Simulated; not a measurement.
# Cr2Pb4, a composed functional: a self-consistent calculation at fixed positions

Program: an electronic-structure code (development build), plane waves with its own PAW datasets. The cell is strained, with displaced atoms. It was generated, and needn't be a real material.

## Input

Lengths are in Å, energies in eV and positions fractional. Keys for the starting density, mixing and convergence are left out.

```yaml
crystal:
  lattice:
    - [-0.004423, 5.812163, -6.2e-05]
    - [7.181161, -2.911536, -0.016852]
    - [3.123952, -0.002291, -6.638826]
  atoms:
    - { symbol: Cr, position: [0.816181, 0.640782, 0.601114], spin: 3.0 }
    - { symbol: Cr, position: [0.198296, 0.329991, 0.331758], spin: -3.0 }
    - { symbol: Pb, position: [0.216517, 0.31794, 0.892111] }
    - { symbol: Pb, position: [0.817399, 0.670434, 0.157736] }
    - { symbol: Pb, position: [0.492182, 0.075578, 0.698104] }
    - { symbol: Pb, position: [0.496798, 0.938447, 0.301194] }
kpoints:
  mp_grid: { grid: [2, 2, 2], shift: [0, 0, 0] }
magnetization:
  spin_polarized: true
scf:
  occupations: { method: fermi_dirac }
hamiltonian:
  pseudopotentials: { kind: paw }
  xc: { exchange: pbe, correlation: pbe, exx: { coeff: 0.366 } }
basis:
  ecutwfc: 420
```

## Result

The hybrid ran on the mesh above. Its free energy and density were then corrected to a 4×3×3 mesh, by adding the change that a PBE run showed between the two meshes.

- Free energy: -54377.3836 eV per cell, -9062.8973 eV per atom (its zero depends on the PAW datasets)
- Valence electrons: 84
- k-points at the start of the run: 8
- Spin: collinear
- Total spin moment of the cell: about 0.1 μB

Electrons near each atom are the smooth valence density's integral over a sphere (radii in Å: Cr 1.40, Pb 1.40). The spheres may overlap, only waves up to 11 Å⁻¹ are summed, and the values aren't ionic charges. The spin moments are the program's own, from other spheres that don't overlap.

| Atom | Electrons | Spin moment, μB |
|---|---|---|
| Cr 1 | 12.74 | 4.56 |
| Cr 2 | 12.73 | -4.61 |
| Pb 3 | 11.80 | 0.01 |
| Pb 4 | 11.81 | 0.07 |
| Pb 5 | 11.80 | -0.07 |
| Pb 6 | 11.80 | 0.07 |

Long-wave Fourier components of the smooth valence density, as its integral over the cell times exp(-iG·r), in electrons:

| h k l | d, Å | Re | Im |
|---|---|---|---|
| 0 0 1 | 6.631 | -8.13 | -6.10 |
| 0 1 0 | 6.489 | -3.09 | -2.64 |
| 0 1 1 | 6.131 | 5.05 | -2.98 |
| 1 -1 0 | 5.307 | 9.34 | -5.73 |
| 1 0 0 | 5.302 | -6.63 | -1.90 |
| 1 -1 -1 | 4.550 | -3.40 | 7.89 |
| 1 0 1 | 4.547 | 3.69 | -8.24 |
| 0 1 -1 | 3.881 | -8.90 | -5.41 |
| 1 -1 1 | 3.830 | 17.0 | 1.69 |
| 1 0 -1 | 3.827 | 6.08 | -2.78 |
| 0 1 2 | 3.653 | 14.8 | 5.46 |
| 1 -2 -1 | 3.631 | -3.72 | -6.88 |
| 1 1 1 | 3.626 | 1.62 | 7.38 |
| 0 2 1 | 3.581 | 9.64 | 8.25 |

This state isn't known to be the ground state.
